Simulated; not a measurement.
# Ge3Cd4Ba2, a composed functional: a self-consistent calculation at fixed positions

Program: an electronic-structure code (development build), plane waves with its own PAW datasets. The cell is a crystal's, with a point defect. It was generated, and needn't be a real material.

## Input

Lengths are in Å, energies in eV and positions fractional. Keys for the starting density, mixing and convergence are left out.

```yaml
crystal:
  lattice:
    - [-2.091989, 7.024669, 5.949192]
    - [4.551721, 0.153714, -0.038192]
    - [2.399416, 2.189495, -5.63694]
  atoms:
    - { symbol: Ge, position: [0.220018, 0.332278, 0.453541] }
    - { symbol: Ge, position: [0.310996, 0.646921, 0.095993] }
    - { symbol: Ge, position: [0.821222, 0.61781, 0.575368] }
    - { symbol: Cd, position: [0.412069, 0.271187, 0.83249] }
    - { symbol: Cd, position: [0.889748, 0.245605, 0.404276] }
    - { symbol: Cd, position: [0.101827, 0.683127, 0.627499] }
    - { symbol: Cd, position: [0.613111, 0.785834, 0.081678] }
    - { symbol: Ba, position: [0.993047, 0.977993, 0.052671] }
    - { symbol: Ba, position: [0.505302, 0.041042, 0.565609] }
kpoints:
  mp_grid: { grid: [2, 4, 3], shift: [0.0, 0.5, 0.0] }
magnetization:
  spin_polarized: false
scf:
  occupations: { method: fermi_dirac }
  lower_state_search: "off"
hamiltonian:
  pseudopotentials: { kind: paw }
  xc:
    exchange: { pbe: { weight: 1.0, kappa: 1.292, mu: 0.1069 } }
    correlation: pbe
basis:
  ecutwfc: 420
```

## Result

- Free energy: -57042.2560 eV per cell, -6338.0284 eV per atom (its zero depends on the PAW datasets)
- Energy extrapolated to zero smearing: -57042.1843 eV per cell
- Valence electrons: 142
- k-points at the start of the run: 12
- Spin: not polarised

Electrons near each atom are the smooth valence density's integral over a sphere (radii in Å: Ge 1.40, Cd 1.40, Ba 1.40). The spheres may overlap, only waves up to 11 Å⁻¹ are summed, and the values aren't ionic charges.

| Atom | Electrons |
|---|---|
| Ge 1 | 13.05 |
| Ge 2 | 12.78 |
| Ge 3 | 12.90 |
| Cd 4 | 18.93 |
| Cd 5 | 18.82 |
| Cd 6 | 18.85 |
| Cd 7 | 18.78 |
| Ba 8 | 7.38 |
| Ba 9 | 7.47 |

Long-wave Fourier components of the smooth valence density, as its integral over the cell times exp(-iG·r), in electrons:

| h k l | d, Å | Re | Im |
|---|---|---|---|
| 1 0 0 | 8.724 | 2.52 | -9.51 |
| 1 0 -1 | 5.685 | -50.3 | 0.54 |
| 0 0 1 | 5.659 | -15.2 | 4.92 |
| 2 0 0 | 4.362 | 2.55 | 11.7 |
| 1 -1 -1 | 4.248 | -20.0 | 13.6 |
| 2 0 -1 | 4.191 | 10.6 | -17.3 |
| 0 1 0 | 4.190 | -14.8 | 4.53 |
| 1 0 1 | 4.160 | -25.0 | -7.39 |
| 0 1 1 | 4.108 | 15.1 | 14.1 |
| 1 -1 0 | 3.877 | -0.08 | 10.6 |
| 1 1 0 | 3.685 | -14.8 | 12.7 |
| 2 -1 -1 | 3.584 | 2.04 | 12.9 |
| 1 1 1 | 3.345 | -17.4 | -12.3 |
| 2 -1 0 | 3.125 | -18.6 | -1.54 |

This state isn't known to be the ground state.
